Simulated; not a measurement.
# Au2Y2N2, PBE: a self-consistent calculation at fixed positions

Program: an electronic-structure code (development build), plane waves with its own PAW datasets. The cell is a known structure type with other elements put in, at an estimated volume. It was generated, and needn't be a real material.

## Input

Lengths are in Å, energies in eV and positions fractional. Keys for the starting density, mixing and convergence are left out.

```yaml
crystal:
  lattice:
    - [2.069805, 3.585007, 0.0]
    - [-2.069805, 3.585007, 0.0]
    - [0.0, 0.0, 7.705061]
  atoms:
    - { symbol: Au, position: [0.0, 0.0, 0.0] }
    - { symbol: Au, position: [0.0, 0.0, 0.5] }
    - { symbol: "Y", position: [0.3333, 0.3334, 0.25] }
    - { symbol: "Y", position: [0.6666, 0.6667, 0.75] }
    - { symbol: "N", position: [0.3333, 0.3334, 0.75] }
    - { symbol: "N", position: [0.6666, 0.6667, 0.25] }
kpoints:
  mp_grid: { grid: [5, 5, 3], shift: [0.0, 0.0, 0.0] }
magnetization:
  spin_polarized: false
scf:
  occupations: { method: gaussian, width: 0.0113 }
  lower_state_search: "off"
hamiltonian:
  pseudopotentials: { kind: paw }
  xc: pbe
basis:
  ecutwfc: 420
```

## Result

- Free energy: -34765.7529 eV per cell, -5794.2922 eV per atom (its zero depends on the PAW datasets)
- Energy extrapolated to zero smearing: -34765.7524 eV per cell
- Valence electrons: 70
- k-points at the start of the run: 18
- Spin: not polarised

Electrons near each atom are the smooth valence density's integral over a sphere (radii in Å: Au 1.40, Y 1.40, N 1.02). The spheres may overlap, only waves up to 11 Å⁻¹ are summed, and the values aren't ionic charges.

| Atom | Electrons |
|---|---|
| Au 1 | 17.81 |
| Au 2 | 17.81 |
| Y 3 | 8.90 |
| Y 4 | 8.90 |
| N 5 | 4.56 |
| N 6 | 4.56 |

Long-wave Fourier components of the smooth valence density, as its integral over the cell times exp(-iG·r), in electrons:

| h k l | d, Å | Re | Im |
|---|---|---|---|
| 0 0 2 | 3.853 | 6.51 | 0.00 |
| 0 1 0 | 3.585 | 16.8 | 0.00 |
| 1 0 0 | 3.585 | 16.8 | 0.00 |
| 1 1 0 | 3.585 | 16.8 | 0.00 |
| 0 1 1 | 3.250 | -3.50 | 0.00 |
| 0 1 -1 | 3.250 | 3.50 | 0.00 |
| 1 0 1 | 3.250 | -3.50 | 0.00 |
| 1 0 -1 | 3.250 | 3.50 | 0.00 |
| 1 1 1 | 3.250 | 3.50 | 0.00 |
| 1 1 -1 | 3.250 | -3.50 | 0.00 |
| 0 1 2 | 2.624 | 28.1 | 0.00 |
| 0 1 -2 | 2.624 | 28.1 | 0.00 |
| 1 0 2 | 2.624 | 28.1 | 0.00 |
| 1 0 -2 | 2.624 | 28.1 | 0.00 |

This state isn't known to be the ground state.
